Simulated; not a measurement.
# Mg2Si2Ce, PBEsol with spin-orbit coupling: a self-consistent calculation at fixed positions

Program: an electronic-structure code (development build), plane waves with its own PAW datasets. The cell is strained, with displaced atoms. It was generated, and needn't be a real material.

## Input

Lengths are in Å, energies in eV and positions fractional. Keys for the starting density, mixing and convergence are left out.

```yaml
crystal:
  lattice:
    - [4.158149, -0.015165, -0.0027]
    - [-0.015165, 4.136889, 0.08042]
    - [-0.003662, 0.109088, 5.748717]
  atoms:
    - { symbol: Mg, position: [0.982609, 0.516442, 0.486226] }
    - { symbol: Mg, position: [0.503747, 0.002479, 0.520586] }
    - { symbol: Si, position: [0.515539, 0.522551, 0.238026] }
    - { symbol: Si, position: [0.482891, 0.516715, 0.76305] }
    - { symbol: Ce, position: [0.985787, 0.021236, 0.010325], spin: 1, spin_axis: [0.99999, -0.00365, -0.00065] }
kpoints:
  mp_grid: { grid: [4, 4, 3], shift: [0.0, 0.0, 0.0] }
magnetization:
  noncollinear: true
  spin_orbit: true
scf:
  occupations: { method: fermi_dirac }
hamiltonian:
  pseudopotentials: { kind: paw_fr }
  xc: pbesol
basis:
  ecutwfc: 420
```

## Result

- Free energy: -11559.0851 eV per cell, -2311.8170 eV per atom (its zero depends on the PAW datasets)
- Energy extrapolated to zero smearing: -11558.9768 eV per cell
- Valence electrons: 40
- k-points at the start of the run: 48
- Spin: spinor wavefunctions
- Total spin moment of the cell: about (0.4, 0.4, -0.1) μB

Electrons near each atom are the smooth valence density's integral over a sphere (radii in Å: Mg 1.40, Si 1.40, Ce 1.40). The spheres may overlap, only waves up to 11 Å⁻¹ are summed, and the values aren't ionic charges. The spin moments are the program's own, under a smooth weight round each atom that overlaps its neighbours', so an atom can show some of a neighbour's spin and they needn't add up to the total.

| Atom | Electrons | Spin moment (x, y, z), μB |
|---|---|---|
| Mg 1 | 9.31 | 0.00, 0.00, 0.00 |
| Mg 2 | 9.32 | 0.00, 0.00, 0.00 |
| Si 3 | 3.40 | 0.00, 0.00, 0.00 |
| Si 4 | 3.39 | 0.00, 0.00, 0.00 |
| Ce 5 | 9.29 | 0.32, 0.33, -0.08 |

Long-wave Fourier components of the smooth valence density, as its integral over the cell times exp(-iG·r), in electrons:

| h k l | d, Å | Re | Im |
|---|---|---|---|
| 0 0 1 | 5.745 | -8.20 | -0.21 |
| 1 0 0 | 4.158 | 2.70 | 1.70 |
| 0 1 0 | 4.135 | 2.76 | 0.31 |
| 0 1 1 | 3.419 | 5.37 | -0.12 |
| 1 0 -1 | 3.370 | 4.81 | 1.46 |
| 1 0 1 | 3.367 | 5.63 | -2.48 |
| 0 1 -1 | 3.296 | 4.93 | -2.59 |
| 1 -1 0 | 2.943 | -7.71 | -0.21 |
| 1 1 0 | 2.921 | -7.84 | -0.20 |
| 0 0 2 | 2.873 | 15.7 | -1.12 |
| 1 -1 -1 | 2.649 | 16.9 | 2.68 |
| 1 1 1 | 2.632 | 16.6 | -0.86 |
| 1 -1 1 | 2.590 | 16.2 | 1.56 |
| 1 1 -1 | 2.577 | 16.7 | 0.12 |

This state isn't known to be the ground state. An open f shell has many self-consistent states, and a run often ends in a higher one.
